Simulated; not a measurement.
# I2O6Li2, PBE: a self-consistent calculation at fixed positions

Program: an electronic-structure code (development build), plane waves with its own PAW datasets. The cell is strained, with displaced atoms. It was generated, and needn't be a real material.

## Input

Lengths are in Å, energies in eV and positions fractional. Keys for the starting density, mixing and convergence are left out.

```yaml
crystal:
  lattice:
    - [2.697601, 4.544935, -0.035033]
    - [-2.753666, 4.577305, -0.022877]
    - [-0.011475, -0.031563, 5.083837]
  atoms:
    - { symbol: I, position: [0.331777, 0.308961, 0.220056] }
    - { symbol: I, position: [0.654722, 0.640403, 0.741287] }
    - { symbol: O, position: [0.374328, 0.651075, 0.973203] }
    - { symbol: O, position: [0.355096, 0.982751, 0.503603] }
    - { symbol: O, position: [0.015505, 0.30673, 0.986478] }
    - { symbol: O, position: [0.65699, 0.371375, 0.479741] }
    - { symbol: O, position: [0.676736, 0.003766, 0.988564] }
    - { symbol: O, position: [0.001656, 0.650559, 0.481917] }
    - { symbol: Li, position: [0.986227, 0.981595, 0.214925] }
    - { symbol: Li, position: [0.988879, 0.000968, 0.739859] }
kpoints:
  mp_grid: { grid: [4, 4, 4], shift: [0.0, 0.5, 0.5] }
magnetization:
  spin_polarized: false
scf:
  occupations: { method: fermi_dirac, width: 0.0836 }
  lower_state_search: "off"
hamiltonian:
  pseudopotentials: { kind: paw }
  xc: pbe
basis:
  ecutwfc: 420
```

## Result

- Free energy: -18831.1239 eV per cell, -1883.1124 eV per atom (its zero depends on the PAW datasets)
- Energy extrapolated to zero smearing: -18831.1168 eV per cell
- Valence electrons: 76
- k-points at the start of the run: 32
- Spin: not polarised

Electrons near each atom are the smooth valence density's integral over a sphere (radii in Å: I 1.40, O 0.95, Li 1.40). The spheres may overlap, only waves up to 11 Å⁻¹ are summed, and the values aren't ionic charges.

| Atom | Electrons |
|---|---|
| I 1 | 14.87 |
| I 2 | 15.28 |
| O 3 | 5.69 |
| O 4 | 5.56 |
| O 5 | 5.62 |
| O 6 | 5.65 |
| O 7 | 5.60 |
| O 8 | 5.54 |
| Li 9 | 3.08 |
| Li 10 | 3.00 |

Long-wave Fourier components of the smooth valence density, as the integral over the cell of the density times exp(-iG·r), in electrons:

| h k l | d, Å | Re | Im |
|---|---|---|---|
| 0 0 1 | 5.083 | 2.04 | 0.83 |
| 0 1 0 | 4.704 | -9.54 | -1.53 |
| 1 0 0 | 4.654 | -10.8 | 0.47 |
| 1 1 0 | 4.561 | -7.29 | -3.66 |
| 0 1 -1 | 3.457 | 20.0 | -1.69 |
| 1 0 -1 | 3.451 | 16.9 | -0.42 |
| 0 1 1 | 3.448 | -16.5 | -6.40 |
| 1 1 -1 | 3.416 | -19.0 | -1.40 |
| 1 0 1 | 3.415 | -17.4 | -3.20 |
| 1 1 1 | 3.374 | 19.5 | 6.35 |
| 1 -1 0 | 2.725 | 11.5 | -0.59 |
| 1 2 0 | 2.669 | 7.36 | 7.30 |
| 2 1 0 | 2.642 | 7.16 | 6.71 |
| 0 0 2 | 2.542 | 3.38 | -0.79 |

This state isn't known to be the ground state.
